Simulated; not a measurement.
# La2B4C4, PBEsol: a self-consistent calculation at fixed positions

Program: an electronic-structure code (development build), plane waves with its own PAW datasets. The cell matches entry 1526157 of the Crystallography Open Database, at 1.047 times its volume per atom.

## Input

Lengths are in Å, energies in eV and positions fractional. Keys for the starting density, mixing and convergence are left out.

```yaml
crystal:
  lattice:
    - [5.485612, 0.0, 0.0]
    - [0.0, 5.485612, 0.0]
    - [0.0, 0.0, 4.019972]
  atoms:
    - { symbol: La, position: [0.0, 0.0, 0.0] }
    - { symbol: La, position: [0.5, 0.5, 0.0] }
    - { symbol: B, position: [0.3613, 0.8613, 0.5] }
    - { symbol: B, position: [0.1387, 0.3613, 0.5] }
    - { symbol: B, position: [0.6387, 0.1387, 0.5] }
    - { symbol: B, position: [0.8613, 0.6387, 0.5] }
    - { symbol: C, position: [0.1601, 0.6601, 0.5] }
    - { symbol: C, position: [0.3399, 0.1601, 0.5] }
    - { symbol: C, position: [0.8399, 0.3399, 0.5] }
    - { symbol: C, position: [0.6601, 0.8399, 0.5] }
kpoints:
  mp_grid: { grid: [4, 4, 5], shift: [0.5, 0.5, 0.5] }
magnetization:
  spin_polarized: false
scf:
  occupations: { method: fermi_dirac }
  lower_state_search: "off"
hamiltonian:
  pseudopotentials: { kind: paw }
  xc: pbesol
basis:
  ecutwfc: 420
```

## Result

- Free energy: -13924.3888 eV per cell, -1392.4389 eV per atom (its zero depends on the PAW datasets)
- Energy extrapolated to zero smearing: -13924.3423 eV per cell
- Valence electrons: 50
- k-points at the start of the run: 9
- Spin: not polarised

Electrons near each atom are the smooth valence density's integral over a sphere (radii in Å: La 1.40, B 1.15, C 1.06). The spheres may overlap, only waves up to 11 Å⁻¹ are summed, and the values aren't ionic charges.

| Atom | Electrons |
|---|---|
| La 1 | 8.25 |
| La 2 | 8.25 |
| B 3 | 3.59 |
| B 4 | 3.59 |
| B 5 | 3.59 |
| B 6 | 3.59 |
| C 7 | 4.16 |
| C 8 | 4.16 |
| C 9 | 4.16 |
| C 10 | 4.16 |

Long-wave Fourier components of the smooth valence density, as its integral over the cell times exp(-iG·r), in electrons:

| h k l | d, Å | Re | Im |
|---|---|---|---|
| 0 0 1 | 4.020 | -7.82 | 0.00 |
| 1 1 0 | 3.879 | 5.08 | 0.00 |
| 1 -1 0 | 3.879 | 5.08 | 0.00 |
| 1 1 1 | 2.791 | 11.5 | 0.00 |
| 1 1 -1 | 2.791 | 11.5 | 0.00 |
| 1 -1 1 | 2.791 | 11.5 | 0.00 |
| 1 -1 -1 | 2.791 | 11.5 | 0.00 |
| 0 2 0 | 2.743 | 2.05 | 0.00 |
| 2 0 0 | 2.743 | 2.05 | 0.00 |
| 1 2 0 | 2.453 | -2.88 | 0.00 |
| 1 -2 0 | 2.453 | 2.88 | 0.00 |
| 2 1 0 | 2.453 | 2.88 | 0.00 |
| 2 -1 0 | 2.453 | -2.88 | 0.00 |
| 0 2 1 | 2.266 | 7.73 | 0.00 |

This state isn't known to be the ground state.
